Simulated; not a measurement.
# SnW3, a composed functional: a self-consistent calculation at fixed positions

Program: an electronic-structure code (development build), plane waves with its own PAW datasets. The cell is a known structure type with other elements put in, at an estimated volume. It was generated, and needn't be a real material.

## Input

Lengths are in Å, energies in eV and positions fractional. Keys for the starting density, mixing and convergence are left out.

```yaml
crystal:
  lattice:
    - [4.250084, 0.0, 0.0]
    - [0.0, 4.250084, 0.0]
    - [0.0, 0.0, 4.250084]
  atoms:
    - { symbol: Sn, position: [0.0, 0.0, 0.0] }
    - { symbol: W, position: [0.0, 0.5, 0.5] }
    - { symbol: W, position: [0.5, 0.0, 0.5] }
    - { symbol: W, position: [0.5, 0.5, 0.0] }
kpoints:
  mp_grid: { grid: [4, 4, 4], shift: [0.0, 0.0, 0.0] }
magnetization:
  spin_polarized: false
scf:
  occupations: { method: fermi_dirac, width: 0.1216 }
  lower_state_search: "off"
hamiltonian:
  pseudopotentials: { kind: paw }
  xc: { exchange: pbe, correlation: vwn5 }
basis:
  ecutwfc: 420
```

## Result

- Free energy: -37493.4396 eV per cell, -9373.3599 eV per atom (its zero depends on the PAW datasets)
- Energy extrapolated to zero smearing: -37493.3620 eV per cell
- Valence electrons: 56
- k-points at the start of the run: 10
- Spin: not polarised

Electrons near each atom are the smooth valence density's integral over a sphere (radii in Å: Sn 1.40, W 1.40). The spheres may overlap, only waves up to 11 Å⁻¹ are summed, and the values aren't ionic charges.

| Atom | Electrons |
|---|---|
| Sn 1 | 12.49 |
| W 2 | 12.29 |
| W 3 | 12.29 |
| W 4 | 12.29 |

Long-wave Fourier components of the smooth valence density, as its integral over the cell times exp(-iG·r), in electrons:

| h k l | d, Å | Re | Im |
|---|---|---|---|
| 0 0 1 | 4.250 | 0.37 | 0.00 |
| 0 1 0 | 4.250 | 0.37 | 0.00 |
| 1 0 0 | 4.250 | 0.37 | 0.00 |
| 0 1 1 | 3.005 | 0.87 | 0.00 |
| 0 1 -1 | 3.005 | 0.87 | 0.00 |
| 1 0 1 | 3.005 | 0.87 | 0.00 |
| 1 0 -1 | 3.005 | 0.87 | 0.00 |
| 1 1 0 | 3.005 | 0.87 | 0.00 |
| 1 -1 0 | 3.005 | 0.87 | 0.00 |
| 1 1 1 | 2.454 | 23.5 | 0.00 |
| 1 1 -1 | 2.454 | 23.5 | 0.00 |
| 1 -1 1 | 2.454 | 23.5 | 0.00 |
| 1 -1 -1 | 2.454 | 23.5 | 0.00 |
| 0 0 2 | 2.125 | 18.7 | 0.00 |

This state isn't known to be the ground state.
